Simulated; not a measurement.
# Rh2P, r2SCAN: a self-consistent calculation at fixed positions

Program: an electronic-structure code (development build), plane waves with its own PAW datasets. The cell is strained, with displaced atoms. It was generated, and needn't be a real material.

## Input

Lengths are in Å, energies in eV and positions fractional. Keys for the starting density, mixing and convergence are left out.

```yaml
crystal:
  lattice:
    - [0.04667, 2.730753, 2.687257]
    - [2.739336, 0.036925, 2.697002]
    - [2.789256, 2.790418, -0.012995]
  atoms:
    - { symbol: Rh, position: [0.249583, 0.262167, 0.233058] }
    - { symbol: Rh, position: [0.763217, 0.783406, 0.722801] }
    - { symbol: P, position: [0.985871, 0.025096, 0.987785] }
kpoints:
  mp_grid: { grid: [6, 6, 6], shift: [0.0, 0.0, 0.0] }
magnetization:
  spin_polarized: false
scf:
  occupations: { method: fermi_dirac }
  lower_state_search: "off"
hamiltonian:
  pseudopotentials: { kind: paw }
  xc: r2scan
basis:
  ecutwfc: 500
```

## Result

- Free energy: -13592.1211 eV per cell, -4530.7070 eV per atom (its zero depends on the PAW datasets)
- Energy extrapolated to zero smearing: -13592.1042 eV per cell
- Valence electrons: 39
- k-points at the start of the run: 112
- Spin: not polarised

Electrons near each atom are the smooth valence density's integral over a sphere (radii in Å: Rh 1.40, P 1.39). The spheres may overlap, only waves up to 11 Å⁻¹ are summed, and the values aren't ionic charges.

| Atom | Electrons |
|---|---|
| Rh 1 | 16.76 |
| Rh 2 | 16.75 |
| P 3 | 5.64 |

Long-wave Fourier components of the smooth valence density, as the integral over the cell of the density times exp(-iG·r), in electrons:

| h k l | d, Å | Re | Im |
|---|---|---|---|
| 0 0 1 | 3.195 | 1.25 | 0.05 |
| 1 1 1 | 3.175 | 0.21 | 0.09 |
| 0 1 0 | 3.119 | 3.32 | -0.51 |
| 1 0 0 | 3.104 | 2.79 | 0.12 |
| 1 0 1 | 2.741 | -18.3 | -1.70 |
| 0 1 1 | 2.740 | -18.4 | -0.04 |
| 1 1 0 | 2.699 | -17.7 | 3.46 |
| 1 1 2 | 1.973 | 13.2 | 1.24 |
| 0 1 -1 | 1.931 | 12.2 | -3.54 |
| 1 0 -1 | 1.923 | 12.5 | -2.21 |
| 1 2 1 | 1.922 | 12.3 | -2.34 |
| 2 1 1 | 1.915 | 12.5 | -1.02 |
| 1 -1 0 | 1.904 | 12.4 | 1.31 |
| 1 0 2 | 1.670 | 0.04 | 0.01 |

This state isn't known to be the ground state.
